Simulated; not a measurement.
# O10La3Re2, a composed functional: a self-consistent calculation at fixed positions

Program: an electronic-structure code (development build), plane waves with its own PAW datasets. The cell matches entry 1530887 of the Crystallography Open Database, at 0.979 times its volume per atom.

## Input

Lengths are in Å, energies in eV and positions fractional. Keys for the starting density, mixing and convergence are left out.

```yaml
crystal:
  lattice:
    - [3.92245047, 3.90507472, 0.0]
    - [3.92245047, -3.90507472, 0.0]
    - [3.03465908, 0.0, -6.37948019]
  atoms:
    - { symbol: O, position: [0.6754, 0.6754, 0.5267] }
    - { symbol: O, position: [0.3246, 0.3246, 0.4733] }
    - { symbol: O, position: [0.9037, 0.9037, 0.7189] }
    - { symbol: O, position: [0.0963, 0.0963, 0.2811] }
    - { symbol: La, position: [0.25651, 0.74349, 0.5] }
    - { symbol: La, position: [0.74349, 0.25651, 0.5] }
    - { symbol: O, position: [0.4013, 0.8717, 0.7878] }
    - { symbol: O, position: [0.1283, 0.5987, 0.2122] }
    - { symbol: O, position: [0.5987, 0.1283, 0.2122] }
    - { symbol: O, position: [0.8717, 0.4013, 0.7878] }
    - { symbol: La, position: [0.0, 0.0, 0.0] }
    - { symbol: Re, position: [0.63546, 0.63546, 0.82572] }
    - { symbol: Re, position: [0.36454, 0.36454, 0.17428] }
    - { symbol: O, position: [0.6455, 0.6455, 0.0978] }
    - { symbol: O, position: [0.3545, 0.3545, 0.9022] }
kpoints:
  mp_grid: { grid: [4, 4, 3], shift: [0.0, 0.0, 0.5] }
magnetization:
  spin_polarized: false
scf:
  occupations: { method: gaussian, width: 0.1112 }
  lower_state_search: "off"
hamiltonian:
  pseudopotentials: { kind: paw }
  xc: { exchange: rpw86, correlation: pbe }
basis:
  ecutwfc: 420
```

## Result

- Free energy: -46552.2862 eV per cell, -3103.4857 eV per atom (its zero depends on the PAW datasets)
- Energy extrapolated to zero smearing: -46552.2676 eV per cell
- Valence electrons: 123
- k-points at the start of the run: 17
- Spin: not polarised

Electrons near each atom are the smooth valence density's integral over a sphere (radii in Å: O 0.95, La 1.40, Re 1.40). The spheres may overlap, only waves up to 11 Å⁻¹ are summed, and the values aren't ionic charges.

| Atom | Electrons |
|---|---|
| O 1 | 5.75 |
| O 2 | 5.75 |
| O 3 | 5.83 |
| O 4 | 5.83 |
| La 5 | 8.21 |
| La 6 | 8.21 |
| O 7 | 5.77 |
| O 8 | 5.77 |
| O 9 | 5.77 |
| O 10 | 5.77 |
| La 11 | 8.18 |
| Re 12 | 14.87 |
| Re 13 | 14.87 |
| O 14 | 5.76 |
| O 15 | 5.76 |

Long-wave Fourier components of the smooth valence density, as its integral over the cell times exp(-iG·r), in electrons:

| h k l | d, Å | Re | Im |
|---|---|---|---|
| 0 0 1 | 6.380 | 4.31 | 0.00 |
| 0 1 0 | 5.247 | -12.7 | 0.00 |
| 1 0 0 | 5.247 | -12.7 | 0.00 |
| 0 1 1 | 4.886 | -21.3 | 0.00 |
| 1 0 1 | 4.886 | -21.3 | 0.00 |
| 1 -1 0 | 3.905 | 25.1 | 0.00 |
| 1 1 1 | 3.885 | 19.2 | 0.00 |
| 1 1 0 | 3.542 | 5.42 | 0.00 |
| 0 1 -1 | 3.538 | 13.7 | 0.00 |
| 1 0 -1 | 3.538 | 13.7 | 0.00 |
| 1 -1 1 | 3.331 | 14.2 | 0.00 |
| 1 -1 -1 | 3.331 | 14.2 | 0.00 |
| 0 1 2 | 3.218 | -0.88 | 0.00 |
| 1 0 2 | 3.218 | -0.88 | 0.00 |

This state isn't known to be the ground state.
